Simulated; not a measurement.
# Pr2O4, PBE: a self-consistent calculation at fixed positions

Program: an electronic-structure code (development build), plane waves with its own PAW datasets. The cell is a known structure type with other elements put in, at an estimated volume. It was generated, and needn't be a real material.

## Input

Lengths are in Å, energies in eV and positions fractional. Keys for the starting density, mixing and convergence are left out.

```yaml
crystal:
  lattice:
    - [2.67186417, 2.67186417, 0.0]
    - [-2.67186417, 2.67186417, 0.0]
    - [0.0, 0.0, 5.34372834]
  atoms:
    - { symbol: Pr, position: [0.0, 0.0, 0.0], spin: 1.0 }
    - { symbol: Pr, position: [0.5, 0.5, 0.5], spin: 1.0 }
    - { symbol: O, position: [0.5, 0.0, 0.25] }
    - { symbol: O, position: [0.0, 0.5, 0.75] }
    - { symbol: O, position: [0.5, 0.0, 0.75] }
    - { symbol: O, position: [0.0, 0.5, 0.25] }
kpoints:
  mp_grid: { grid: [5, 5, 4], shift: [0.5, 0.5, 0.5] }
magnetization:
  spin_polarized: true
scf:
  occupations: { method: gaussian, width: 0.0545 }
hamiltonian:
  pseudopotentials: { kind: paw }
  xc: pbe
basis:
  ecutwfc: 420
```

## Result

- Free energy: -16148.0931 eV per cell, -2691.3488 eV per atom (its zero depends on the PAW datasets)
- Energy extrapolated to zero smearing: -16148.0878 eV per cell
- Valence electrons: 50
- k-points at the start of the run: 50 (the crystal's symmetry wasn't imposed)
- Spin: collinear
- Total spin moment of the cell: about 2.0 μB

Electrons near each atom are the smooth valence density's integral over a sphere (radii in Å: Pr 1.40, O 0.95). The spheres may overlap, only waves up to 11 Å⁻¹ are summed, and the values aren't ionic charges. The spin moments are the program's own, from other spheres that don't overlap.

| Atom | Electrons | Spin moment, μB |
|---|---|---|
| Pr 1 | 10.63 | 1.11 |
| Pr 2 | 10.63 | 1.11 |
| O 3 | 5.70 | -0.10 |
| O 4 | 5.70 | -0.10 |
| O 5 | 5.70 | -0.10 |
| O 6 | 5.70 | -0.10 |

Long-wave Fourier components of the smooth valence density, as its integral over the cell times exp(-iG·r), in electrons:

| h k l | d, Å | Re | Im |
|---|---|---|---|
| 0 1 1 | 3.085 | 11.6 | 0.00 |
| 0 1 -1 | 3.085 | 11.6 | 0.00 |
| 1 0 1 | 3.085 | 11.6 | 0.00 |
| 1 0 -1 | 3.085 | 11.6 | 0.00 |
| 0 0 2 | 2.672 | -7.42 | 0.00 |
| 1 1 0 | 2.672 | -7.42 | 0.00 |
| 1 -1 0 | 2.672 | -7.41 | 0.00 |
| 0 2 0 | 1.889 | 14.9 | 0.00 |
| 1 1 2 | 1.889 | 14.9 | 0.00 |
| 1 1 -2 | 1.889 | 14.9 | 0.00 |
| 1 -1 2 | 1.889 | 14.9 | 0.00 |
| 1 -1 -2 | 1.889 | 14.9 | 0.00 |
| 2 0 0 | 1.889 | 14.9 | 0.00 |
| 0 1 3 | 1.611 | 1.69 | 0.00 |

This state isn't known to be the ground state. An open f shell has many self-consistent states, and a run often ends in a higher one.
